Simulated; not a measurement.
# Sr2Se2O6, r2SCAN: a self-consistent calculation at fixed positions

Program: an electronic-structure code (development build), plane waves with its own PAW datasets. The cell is strained, with displaced atoms. It was generated, and needn't be a real material.

## Input

Lengths are in Å, energies in eV and positions fractional. Keys for the starting density, mixing and convergence are left out.

```yaml
crystal:
  lattice:
    - [6.330165, 0.004351, 0.009828]
    - [0.003625, 5.289463, 0.001846]
    - [-1.278559, 0.00055, 4.116493]
  atoms:
    - { symbol: Sr, position: [0.687285, 0.266994, 0.330014] }
    - { symbol: Sr, position: [0.308032, 0.733475, 0.682562] }
    - { symbol: Se, position: [0.158091, 0.277525, 0.045367] }
    - { symbol: Se, position: [0.839458, 0.784756, 0.944785] }
    - { symbol: O, position: [0.101571, 0.247773, 0.698837] }
    - { symbol: O, position: [0.86758, 0.750121, 0.301106] }
    - { symbol: O, position: [0.360519, 0.510202, 0.18676] }
    - { symbol: O, position: [0.666254, 0.998954, 0.830394] }
    - { symbol: O, position: [0.67134, 0.490439, 0.825028] }
    - { symbol: O, position: [0.313755, 0.013928, 0.170639] }
kpoints:
  mp_grid: { grid: [3, 4, 5], shift: [0.5, 0.5, 0.0] }
magnetization:
  spin_polarized: false
scf:
  occupations: { method: fermi_dirac, width: 0.0199 }
  lower_state_search: "off"
hamiltonian:
  pseudopotentials: { kind: paw }
  xc: r2scan
basis:
  ecutwfc: 500
```

## Result

- Free energy: -21478.9267 eV per cell, -2147.8927 eV per atom (its zero depends on the PAW datasets)
- Energy extrapolated to zero smearing: -21478.9267 eV per cell
- Valence electrons: 88
- k-points at the start of the run: 30
- Spin: not polarised

Electrons near each atom are the smooth valence density's integral over a sphere (radii in Å: Sr 1.40, Se 1.40, O 0.95). The spheres may overlap, only waves up to 11 Å⁻¹ are summed, and the values aren't ionic charges.

| Atom | Electrons |
|---|---|
| Sr 1 | 8.14 |
| Sr 2 | 8.08 |
| Se 3 | 18.07 |
| Se 4 | 18.02 |
| O 5 | 6.22 |
| O 6 | 6.07 |
| O 7 | 5.82 |
| O 8 | 6.02 |
| O 9 | 5.74 |
| O 10 | 5.83 |

Long-wave Fourier components of the smooth valence density, as the integral over the cell of the density times exp(-iG·r), in electrons:

| h k l | d, Å | Re | Im |
|---|---|---|---|
| 1 0 0 | 6.048 | 6.32 | 1.20 |
| 0 1 0 | 5.290 | -0.95 | -0.55 |
| 0 0 1 | 4.119 | 24.2 | 0.69 |
| 1 0 -1 | 3.997 | 13.3 | -1.71 |
| 1 1 0 | 3.985 | -13.7 | 2.40 |
| 1 -1 0 | 3.979 | 17.6 | 3.61 |
| 0 1 1 | 3.251 | -5.45 | 1.46 |
| 0 1 -1 | 3.248 | 8.27 | -1.68 |
| 1 1 -1 | 3.189 | -23.8 | 2.39 |
| 1 -1 -1 | 3.188 | 26.8 | 4.17 |
| 2 0 0 | 3.024 | -23.4 | -0.20 |
| 1 0 1 | 3.015 | 0.34 | 0.99 |
| 2 0 -1 | 2.876 | -19.5 | -0.75 |
| 0 2 0 | 2.645 | -17.7 | 6.80 |

This state isn't known to be the ground state.
